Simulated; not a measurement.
# SnScPd2, PBE: a self-consistent calculation at fixed positions

Program: an electronic-structure code (development build), plane waves with its own PAW datasets. The cell matches entry 1522424 of the Crystallography Open Database, at 0.978 times its volume per atom.

## Input

Lengths are in Å, energies in eV and positions fractional. Keys for the starting density, mixing and convergence are left out.

```yaml
crystal:
  lattice:
    - [0.0, 3.227769, 3.227769]
    - [3.227769, 0.0, 3.227769]
    - [3.227769, 3.227769, 0.0]
  atoms:
    - { symbol: Sn, position: [0.5, 0.5, 0.5] }
    - { symbol: Sc, position: [0.0, 0.0, 0.0] }
    - { symbol: Pd, position: [0.25, 0.25, 0.25] }
    - { symbol: Pd, position: [0.75, 0.75, 0.75] }
kpoints:
  mp_grid: { grid: [5, 5, 5], shift: [0.0, 0.0, 0.0] }
magnetization:
  spin_polarized: false
scf:
  occupations: { method: gaussian, width: 0.1702 }
  lower_state_search: "off"
hamiltonian:
  pseudopotentials: { kind: paw }
  xc: pbe
basis:
  ecutwfc: 420
```

## Result

- Free energy: -22109.0591 eV per cell, -5527.2648 eV per atom (its zero depends on the PAW datasets)
- Energy extrapolated to zero smearing: -22109.0391 eV per cell
- Valence electrons: 61
- k-points at the start of the run: 10
- Spin: not polarised

Electrons near each atom are the smooth valence density's integral over a sphere (radii in Å: Sn 1.40, Sc 1.40, Pd 1.40). The spheres may overlap, only waves up to 11 Å⁻¹ are summed, and the values aren't ionic charges.

| Atom | Electrons |
|---|---|
| Sn 1 | 12.43 |
| Sc 2 | 9.69 |
| Pd 3 | 17.45 |
| Pd 4 | 17.45 |

Long-wave Fourier components of the smooth valence density, as its integral over the cell times exp(-iG·r), in electrons:

| h k l | d, Å | Re | Im |
|---|---|---|---|
| 1 1 1 | 3.727 | -2.17 | 0.00 |
| 0 0 1 | 3.727 | -2.17 | 0.00 |
| 0 1 0 | 3.727 | -2.17 | 0.00 |
| 1 0 0 | 3.727 | -2.17 | 0.00 |
| 0 1 1 | 3.228 | -9.30 | 0.00 |
| 1 0 1 | 3.228 | -9.30 | 0.00 |
| 1 1 0 | 3.228 | -9.30 | 0.00 |
| 0 1 -1 | 2.282 | 28.6 | 0.00 |
| 1 0 -1 | 2.282 | 28.6 | 0.00 |
| 1 1 2 | 2.282 | 28.6 | 0.00 |
| 1 2 1 | 2.282 | 28.6 | 0.00 |
| 1 -1 0 | 2.282 | 28.6 | 0.00 |
| 2 1 1 | 2.282 | 28.6 | 0.00 |
| 0 1 2 | 1.946 | -1.11 | 0.00 |

This state isn't known to be the ground state.
